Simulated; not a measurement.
# Co2As2, PBE +U: a self-consistent calculation at fixed positions

Program: an electronic-structure code (development build), plane waves with its own PAW datasets. The cell is a known structure type with other elements put in, at an estimated volume. It was generated, and needn't be a real material.

## Input

Lengths are in Å, energies in eV and positions fractional. Keys for the starting density, mixing and convergence are left out.

```yaml
crystal:
  lattice:
    - [2.70522987, 2.70522987, 0.0]
    - [-2.70522987, 2.70522987, 0.0]
    - [0.0, 0.0, 5.41045974]
  atoms:
    - { symbol: Co, position: [0.0, 0.0, 0.0], spin: 4.0 }
    - { symbol: Co, position: [0.5, 0.5, 0.5], spin: 4.0 }
    - { symbol: As, position: [0.5, 0.0, 0.25] }
    - { symbol: As, position: [0.0, 0.5, 0.75] }
kpoints:
  mp_grid: { grid: [5, 5, 4], shift: [0.0, 0.0, 0.5] }
magnetization:
  spin_polarized: true
scf:
  occupations: { method: gaussian, width: 0.0512 }
hamiltonian:
  pseudopotentials: { kind: paw }
  xc: pbe
  hubbard:
    projectors: all-electron-ortho-atomic
    sites: [{ species: Co, l: d, u_eff: 3.89 }]
basis:
  ecutwfc: 420
```

## Result

- Free energy: -19958.9938 eV per cell, -4989.7484 eV per atom (its zero depends on the PAW datasets)
- Energy extrapolated to zero smearing: -19958.9928 eV per cell
- Valence electrons: 64
- k-points at the start of the run: 12
- Spin: collinear
- Total spin moment of the cell: about 4.0 μB

Electrons near each atom are the smooth valence density's integral over a sphere (radii in Å: Co 1.39, As 1.40). The spheres may overlap, only waves up to 11 Å⁻¹ are summed, and the values aren't ionic charges. The spin moments are the program's own, from other spheres that don't overlap.

| Atom | Electrons | Spin moment, μB |
|---|---|---|
| Co 1 | 16.63 | 2.05 |
| Co 2 | 16.63 | 2.05 |
| As 3 | 14.27 | -0.15 |
| As 4 | 14.27 | -0.15 |

Long-wave Fourier components of the smooth valence density, as the integral over the cell of the density times exp(-iG·r), in electrons:

| h k l | d, Å | Re | Im |
|---|---|---|---|
| 0 1 1 | 3.124 | 25.5 | -20.7 |
| 0 1 -1 | 3.124 | 25.5 | 20.7 |
| 1 0 1 | 3.124 | 25.5 | 20.7 |
| 1 0 -1 | 3.124 | 25.5 | -20.7 |
| 0 0 2 | 2.705 | 5.02 | 0.00 |
| 1 1 0 | 2.705 | 5.02 | 0.00 |
| 1 -1 0 | 2.705 | 5.02 | 0.00 |
| 0 2 0 | 1.913 | 32.0 | 0.00 |
| 1 1 2 | 1.913 | 32.0 | 0.00 |
| 1 1 -2 | 1.913 | 32.0 | 0.00 |
| 1 -1 2 | 1.913 | 32.0 | 0.00 |
| 1 -1 -2 | 1.913 | 32.0 | 0.00 |
| 2 0 0 | 1.913 | 32.0 | 0.00 |
| 0 1 3 | 1.631 | 15.7 | 11.2 |

A later search on this cell and these settings reached a state 11 meV per atom lower, so the state above isn't the ground state.
